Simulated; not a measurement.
# Dy2Ge6, PBE: a self-consistent calculation at fixed positions

Program: an electronic-structure code (development build), plane waves with its own PAW datasets. The cell matches entry 1540915 of the Crystallography Open Database, at 0.972 times its volume per atom.

## Input

Lengths are in Å, energies in eV and positions fractional. Keys for the starting density, mixing and convergence are left out.

```yaml
crystal:
  lattice:
    - [2.00220106, 10.26363333, 0.0]
    - [2.00220106, -10.26363333, 0.0]
    - [0.0, 0.0, -3.88254624]
  atoms:
    - { symbol: Dy, position: [0.4161, 0.5839, 0.75], spin: 5.0 }
    - { symbol: Dy, position: [0.5839, 0.4161, 0.25], spin: 5.0 }
    - { symbol: Ge, position: [0.0375, 0.9625, 0.75], spin: 0.0 }
    - { symbol: Ge, position: [0.9625, 0.0375, 0.25], spin: 0.0 }
    - { symbol: Ge, position: [0.8044, 0.1956, 0.75], spin: 0.0 }
    - { symbol: Ge, position: [0.1956, 0.8044, 0.25], spin: 0.0 }
    - { symbol: Ge, position: [0.697, 0.303, 0.75], spin: 0.0 }
    - { symbol: Ge, position: [0.303, 0.697, 0.25], spin: 0.0 }
kpoints:
  mp_grid: { grid: [5, 5, 5], shift: [0.5, 0.5, 0.5] }
magnetization:
  spin_polarized: true
scf:
  occupations: { method: fermi_dirac }
hamiltonian:
  pseudopotentials: { kind: paw }
  xc: pbe
basis:
  ecutwfc: 420
```

## Result

- Free energy: -46983.2029 eV per cell, -5872.9004 eV per atom (its zero depends on the PAW datasets)
- Energy extrapolated to zero smearing: -46983.0169 eV per cell
- Valence electrons: 124
- k-points at the start of the run: 27
- Spin: collinear
- Total spin moment of the cell: about 9.6 μB

Electrons near each atom are the smooth valence density's integral over a sphere (radii in Å: Dy 1.40, Ge 1.40). The spheres may overlap, only waves up to 11 Å⁻¹ are summed, and the values aren't ionic charges. The spin moments are the program's own, from other spheres that don't overlap.

| Atom | Electrons | Spin moment, μB |
|---|---|---|
| Dy 1 | 17.84 | 4.74 |
| Dy 2 | 17.84 | 4.74 |
| Ge 3 | 13.17 | -0.01 |
| Ge 4 | 13.17 | -0.01 |
| Ge 5 | 13.10 | 0.00 |
| Ge 6 | 13.10 | 0.00 |
| Ge 7 | 13.07 | 0.00 |
| Ge 8 | 13.07 | 0.00 |

Long-wave Fourier components of the smooth valence density, as its integral over the cell times exp(-iG·r), in electrons:

| h k l | d, Å | Re | Im |
|---|---|---|---|
| 1 -1 0 | 10.264 | 0.75 | 0.00 |
| 2 -2 0 | 5.132 | 7.74 | 0.00 |
| 0 1 0 | 3.930 | -3.95 | 0.00 |
| 1 0 0 | 3.930 | -3.95 | 0.00 |
| 1 -1 1 | 3.631 | -15.2 | 0.00 |
| 1 -1 -1 | 3.631 | 15.2 | 0.00 |
| 1 -2 0 | 3.456 | 15.8 | 0.00 |
| 2 -1 0 | 3.456 | 15.8 | 0.00 |
| 3 -3 0 | 3.421 | -5.92 | 0.00 |
| 2 -2 1 | 3.096 | -5.80 | 0.00 |
| 2 -2 -1 | 3.096 | 5.80 | 0.00 |
| 2 -3 0 | 2.867 | 28.3 | 0.00 |
| 3 -2 0 | 2.867 | 28.3 | 0.00 |
| 0 1 1 | 2.762 | 18.6 | 0.00 |

This state isn't known to be the ground state. An open f shell has many self-consistent states, and a run often ends in a higher one.
